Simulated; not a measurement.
# La3Br3Ga, PBE: a self-consistent calculation at fixed positions

Program: an electronic-structure code (development build), plane waves with its own PAW datasets. The cell is strained, with displaced atoms. It was generated, and needn't be a real material.

## Input

Lengths are in Å, energies in eV and positions fractional. Keys for the starting density, mixing and convergence are left out.

```yaml
crystal:
  lattice:
    - [5.91823, 0.030134, 0.015638]
    - [0.030134, 5.922071, 0.008812]
    - [0.015638, 0.008812, 5.883824]
  atoms:
    - { symbol: La, position: [0.510385, 0.534459, 0.000776] }
    - { symbol: La, position: [0.993514, 0.496728, 0.503515] }
    - { symbol: La, position: [0.496529, 0.019117, 0.511626] }
    - { symbol: Br, position: [0.519494, 0.977774, 0.006735] }
    - { symbol: Br, position: [0.030324, 0.508241, 0.014951] }
    - { symbol: Br, position: [0.982393, 0.984106, 0.486374] }
    - { symbol: Ga, position: [0.462785, 0.507614, 0.506713] }
kpoints:
  mp_grid: { grid: [3, 3, 3], shift: [0.5, 0.5, 0.5] }
magnetization:
  spin_polarized: false
scf:
  occupations: { method: fermi_dirac }
  lower_state_search: "off"
hamiltonian:
  pseudopotentials: { kind: paw }
  xc: pbe
basis:
  ecutwfc: 420
```

## Result

- Free energy: -30891.4581 eV per cell, -4413.0654 eV per atom (its zero depends on the PAW datasets)
- Energy extrapolated to zero smearing: -30891.3882 eV per cell
- Valence electrons: 67
- k-points at the start of the run: 14
- Spin: not polarised

Electrons near each atom are the smooth valence density's integral over a sphere (radii in Å: La 1.40, Br 1.40, Ga 1.40). The spheres may overlap, only waves up to 11 Å⁻¹ are summed, and the values aren't ionic charges.

| Atom | Electrons |
|---|---|
| La 1 | 8.35 |
| La 2 | 8.33 |
| La 3 | 8.30 |
| Br 4 | 6.27 |
| Br 5 | 6.21 |
| Br 6 | 6.21 |
| Ga 7 | 12.27 |

Long-wave Fourier components of the smooth valence density, as its integral over the cell times exp(-iG·r), in electrons:

| h k l | d, Å | Re | Im |
|---|---|---|---|
| 0 1 0 | 5.922 | -14.5 | 2.82 |
| 1 0 0 | 5.918 | -14.3 | -1.82 |
| 0 0 1 | 5.884 | -14.5 | 0.00 |
| 1 1 0 | 4.207 | -0.24 | 2.41 |
| 1 0 1 | 4.184 | -0.09 | 0.62 |
| 0 1 1 | 4.180 | 0.47 | 1.87 |
| 0 1 -1 | 4.168 | 0.24 | 2.38 |
| 1 -1 0 | 4.165 | -0.06 | 4.78 |
| 1 0 -1 | 4.162 | -0.24 | 3.32 |
| 1 1 1 | 3.432 | -5.47 | -3.27 |
| 1 1 -1 | 3.413 | -5.52 | -3.45 |
| 1 -1 1 | 3.402 | -5.16 | 0.28 |
| 1 -1 -1 | 3.397 | -5.21 | 0.10 |
| 0 2 0 | 2.961 | 28.4 | -2.18 |

This state isn't known to be the ground state.
